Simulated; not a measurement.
# ClNdBi2O4, r2SCAN: a self-consistent calculation at fixed positions

Program: an electronic-structure code (development build), plane waves with its own PAW datasets. The cell is a known structure type with other elements put in, then strained and with its atoms displaced. It was generated, and needn't be a real material.

## Input

Lengths are in Å, energies in eV and positions fractional. Keys for the starting density, mixing and convergence are left out.

```yaml
crystal:
  lattice:
    - [3.878907, -0.028119, 0.037623]
    - [-0.028119, 3.916332, 0.022631]
    - [0.088504, 0.053235, 9.055296]
  atoms:
    - { symbol: Cl, position: [0.016648, 0.057849, 0.504583] }
    - { symbol: Nd, position: [0.998795, 0.996186, 0.990188] }
    - { symbol: Bi, position: [0.49089, 0.456469, 0.705385] }
    - { symbol: Bi, position: [0.430162, 0.473047, 0.278015] }
    - { symbol: O, position: [0.555848, 0.007441, 0.843748] }
    - { symbol: O, position: [0.002816, 0.536469, 0.840314] }
    - { symbol: O, position: [0.559843, 0.016838, 0.152955] }
    - { symbol: O, position: [0.031594, 0.511019, 0.173756] }
kpoints:
  mp_grid: { grid: [5, 5, 2], shift: [0.5, 0.0, 0.5] }
magnetization:
  spin_polarized: false
scf:
  occupations: { method: fermi_dirac }
  lower_state_search: standard
hamiltonian:
  pseudopotentials: { kind: paw }
  xc: r2scan
basis:
  ecutwfc: 500
```

## Result

- Free energy: -35527.5570 eV per cell, -4440.9446 eV per atom (its zero depends on the PAW datasets)
- Energy extrapolated to zero smearing: -35527.3498 eV per cell
- Valence electrons: 75
- k-points at the start of the run: 25
- Spin: not polarised

Electrons near each atom are the smooth valence density's integral over a sphere (radii in Å: Cl 1.28, Nd 1.40, Bi 1.40, O 0.95). The spheres may overlap, only waves up to 11 Å⁻¹ are summed, and the values aren't ionic charges.

| Atom | Electrons |
|---|---|
| Cl 1 | 6.22 |
| Nd 2 | 11.62 |
| Bi 3 | 12.63 |
| Bi 4 | 13.10 |
| O 5 | 5.73 |
| O 6 | 5.71 |
| O 7 | 5.71 |
| O 8 | 5.86 |

Long-wave Fourier components of the smooth valence density, as its integral over the cell times exp(-iG·r), in electrons:

| h k l | d, Å | Re | Im |
|---|---|---|---|
| 0 0 1 | 9.053 | 12.3 | 0.41 |
| 0 0 2 | 4.527 | -13.8 | -0.69 |
| 0 1 0 | 3.916 | -5.97 | -5.01 |
| 1 0 0 | 3.878 | -4.77 | -2.50 |
| 0 1 1 | 3.610 | 8.81 | 4.49 |
| 1 0 1 | 3.590 | 3.44 | 2.61 |
| 0 1 -1 | 3.579 | 8.78 | 1.55 |
| 1 0 -1 | 3.540 | 11.3 | 2.96 |
| 0 0 3 | 3.018 | -5.13 | 4.01 |
| 0 1 2 | 2.979 | 22.7 | 3.00 |
| 1 0 2 | 2.974 | 21.9 | 5.13 |
| 0 1 -2 | 2.944 | 25.7 | -0.06 |
| 1 0 -2 | 2.917 | 20.8 | -0.29 |
| 1 -1 0 | 2.776 | 6.13 | 3.17 |

This state isn't known to be the ground state.
